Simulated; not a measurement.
# SiSb6Ru2, PBE: a self-consistent calculation at fixed positions

Program: an electronic-structure code (development build), plane waves with its own PAW datasets. The cell is a known structure type with other elements put in, at an estimated volume. It was generated, and needn't be a real material.

## Input

Lengths are in Å, energies in eV and positions fractional. Keys for the starting density, mixing and convergence are left out.

```yaml
crystal:
  lattice:
    - [7.504111, 0.0, 0.0]
    - [-3.752055, 6.498755, 0.0]
    - [0.0, 0.0, 6.214342]
  atoms:
    - { symbol: Si, position: [0.0, 0.0, 0.0] }
    - { symbol: Sb, position: [0.136, 0.864, 0.2] }
    - { symbol: Sb, position: [0.136, 0.272, 0.2] }
    - { symbol: Sb, position: [0.728, 0.864, 0.2] }
    - { symbol: Sb, position: [0.864, 0.136, 0.8] }
    - { symbol: Sb, position: [0.272, 0.136, 0.8] }
    - { symbol: Sb, position: [0.864, 0.728, 0.8] }
    - { symbol: Ru, position: [0.33333, 0.66667, 0.25] }
    - { symbol: Ru, position: [0.66667, 0.33333, 0.75] }
kpoints:
  mp_grid: { grid: [3, 3, 3], shift: [0.0, 0.0, 0.5] }
magnetization:
  spin_polarized: false
scf:
  occupations: { method: fermi_dirac, width: 0.0186 }
  lower_state_search: "off"
hamiltonian:
  pseudopotentials: { kind: paw }
  xc: pbe
basis:
  ecutwfc: 420
```

## Result

- Free energy: -51281.2895 eV per cell, -5697.9211 eV per atom (its zero depends on the PAW datasets)
- Energy extrapolated to zero smearing: -51281.2824 eV per cell
- Valence electrons: 126
- k-points at the start of the run: 7
- Spin: not polarised

Electrons near each atom are the smooth valence density's integral over a sphere (radii in Å: Si 1.40, Sb 1.40, Ru 1.40). The spheres may overlap, only waves up to 11 Å⁻¹ are summed, and the values aren't ionic charges.

| Atom | Electrons |
|---|---|
| Si 1 | 6.06 |
| Sb 2 | 13.40 |
| Sb 3 | 13.40 |
| Sb 4 | 13.40 |
| Sb 5 | 13.40 |
| Sb 6 | 13.40 |
| Sb 7 | 13.40 |
| Ru 8 | 14.97 |
| Ru 9 | 14.97 |

Long-wave Fourier components of the smooth valence density, as its integral over the cell times exp(-iG·r), in electrons:

| h k l | d, Å | Re | Im |
|---|---|---|---|
| 0 1 0 | 6.499 | 19.5 | 0.00 |
| 1 -1 0 | 6.499 | 19.5 | 0.00 |
| 1 0 0 | 6.499 | 19.5 | 0.00 |
| 0 0 1 | 6.214 | 27.1 | 0.00 |
| 0 1 1 | 4.491 | 43.8 | 0.00 |
| 0 1 -1 | 4.491 | -22.5 | 0.00 |
| 1 0 1 | 4.491 | -22.5 | 0.00 |
| 1 0 -1 | 4.491 | 43.8 | 0.00 |
| 1 -1 1 | 4.491 | 43.8 | 0.00 |
| 1 -1 -1 | 4.491 | -22.5 | 0.00 |
| 1 1 0 | 3.752 | 11.0 | 0.00 |
| 1 -2 0 | 3.752 | 11.0 | 0.00 |
| 2 -1 0 | 3.752 | 11.0 | 0.00 |
| 0 2 0 | 3.249 | -31.9 | 0.00 |

This state isn't known to be the ground state.
